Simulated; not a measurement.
# C2Cl2O4Pb2, PBE: a self-consistent calculation at fixed positions

Program: an electronic-structure code (development build), plane waves with its own PAW datasets. The cell is strained, with displaced atoms. It was generated, and needn't be a real material.

## Input

Lengths are in Å, energies in eV and positions fractional. Keys for the starting density, mixing and convergence are left out.

```yaml
crystal:
  lattice:
    - [3.069703, 2.912513, -0.004104]
    - [3.075582, -2.918462, -0.028557]
    - [0.940213, -0.039934, -9.690922]
  atoms:
    - { symbol: C, position: [0.633829, 0.374125, 0.501907] }
    - { symbol: C, position: [0.36418, 0.634588, 0.501252] }
    - { symbol: Cl, position: [0.27092, 0.265712, 0.881815] }
    - { symbol: Cl, position: [0.731094, 0.716961, 0.117809] }
    - { symbol: O, position: [0.791517, 0.328465, 0.609161] }
    - { symbol: O, position: [0.667296, 0.226425, 0.388951] }
    - { symbol: O, position: [0.206203, 0.683719, 0.397025] }
    - { symbol: O, position: [0.332684, 0.772289, 0.608777] }
    - { symbol: Pb, position: [0.767669, 0.778586, 0.782478] }
    - { symbol: Pb, position: [0.226647, 0.234831, 0.222246] }
kpoints:
  mp_grid: { grid: [4, 4, 2], shift: [0.0, 0.5, 0.5] }
magnetization:
  spin_polarized: false
scf:
  occupations: { method: fermi_dirac }
  lower_state_search: "off"
hamiltonian:
  pseudopotentials: { kind: paw }
  xc: pbe
basis:
  ecutwfc: 420
```

## Result

- Free energy: -28745.3031 eV per cell, -2874.5303 eV per atom (its zero depends on the PAW datasets)
- Energy extrapolated to zero smearing: -28745.3031 eV per cell
- Valence electrons: 74
- k-points at the start of the run: 16
- Spin: not polarised

Electrons near each atom are the smooth valence density's integral over a sphere (radii in Å: C 1.06, Cl 1.28, O 0.95, Pb 1.40). The spheres may overlap, only waves up to 11 Å⁻¹ are summed, and the values aren't ionic charges.

| Atom | Electrons |
|---|---|
| C 1 | 5.35 |
| C 2 | 5.74 |
| Cl 3 | 6.18 |
| Cl 4 | 6.18 |
| O 5 | 5.90 |
| O 6 | 5.87 |
| O 7 | 5.95 |
| O 8 | 5.98 |
| Pb 9 | 11.69 |
| Pb 10 | 11.70 |

Long-wave Fourier components of the smooth valence density, as its integral over the cell times exp(-iG·r), in electrons:

| h k l | d, Å | Re | Im |
|---|---|---|---|
| 0 0 1 | 9.685 | -11.1 | 0.12 |
| 0 0 2 | 4.843 | -7.82 | 0.39 |
| 0 1 0 | 4.222 | -5.77 | 0.10 |
| 1 0 0 | 4.217 | -4.87 | 0.03 |
| 0 1 1 | 3.983 | -7.02 | 0.53 |
| 1 0 1 | 3.961 | -7.23 | 0.09 |
| 1 0 -1 | 3.779 | 16.6 | 0.83 |
| 0 1 -1 | 3.766 | 17.4 | -0.93 |
| 0 1 2 | 3.310 | -3.18 | 2.06 |
| 1 0 2 | 3.287 | -2.66 | -0.32 |
| 0 0 3 | 3.228 | -9.29 | 0.35 |
| 1 0 -2 | 3.083 | -7.38 | -0.30 |
| 0 1 -2 | 3.068 | -8.04 | -0.30 |
| 1 1 0 | 3.057 | -3.30 | -0.26 |

This state isn't known to be the ground state.
